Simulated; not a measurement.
# ScCu, PBE: a self-consistent calculation at fixed positions

Program: an electronic-structure code (development build), plane waves with its own PAW datasets. The cell is a known structure type with other elements put in, at an estimated volume. It was generated, and needn't be a real material.

## Input

Lengths are in Å, energies in eV and positions fractional. Keys for the starting density, mixing and convergence are left out.

```yaml
crystal:
  lattice:
    - [0.0, 2.398772, 2.398772]
    - [2.398772, 0.0, 2.398772]
    - [2.398772, 2.398772, 0.0]
  atoms:
    - { symbol: Sc, position: [0.5, 0.5, 0.5] }
    - { symbol: Cu, position: [0.0, 0.0, 0.0] }
kpoints:
  mp_grid: { grid: [6, 6, 6], shift: [0.0, 0.0, 0.0] }
magnetization:
  spin_polarized: false
scf:
  occupations: { method: fermi_dirac }
  lower_state_search: "off"
hamiltonian:
  pseudopotentials: { kind: paw }
  xc: pbe
basis:
  ecutwfc: 420
```

## Result

- Free energy: -8759.6216 eV per cell, -4379.8108 eV per atom (its zero depends on the PAW datasets)
- Energy extrapolated to zero smearing: -8759.5941 eV per cell
- Valence electrons: 30
- k-points at the start of the run: 16
- Spin: not polarised

Electrons near each atom are the smooth valence density's integral over a sphere (radii in Å: Sc 1.40, Cu 1.40). The spheres may overlap, only waves up to 11 Å⁻¹ are summed, and the values aren't ionic charges.

| Atom | Electrons |
|---|---|
| Sc 1 | 10.14 |
| Cu 2 | 19.07 |

Long-wave Fourier components of the smooth valence density, as its integral over the cell times exp(-iG·r), in electrons:

| h k l | d, Å | Re | Im |
|---|---|---|---|
| 0 0 1 | 2.770 | 8.06 | 0.00 |
| 0 1 0 | 2.770 | 8.06 | 0.00 |
| 1 0 0 | 2.770 | 8.06 | 0.00 |
| 1 1 1 | 2.770 | 8.06 | 0.00 |
| 0 1 1 | 2.399 | 17.9 | 0.00 |
| 1 0 1 | 2.399 | 17.9 | 0.00 |
| 1 1 0 | 2.399 | 17.9 | 0.00 |
| 1 2 1 | 1.696 | 12.9 | 0.00 |
| 2 1 1 | 1.696 | 12.9 | 0.00 |
| 0 1 -1 | 1.696 | 12.9 | 0.00 |
| 1 0 -1 | 1.696 | 12.9 | 0.00 |
| 1 1 2 | 1.696 | 12.9 | 0.00 |
| 1 -1 0 | 1.696 | 12.9 | 0.00 |
| 0 1 2 | 1.446 | 5.95 | 0.00 |

This state isn't known to be the ground state.
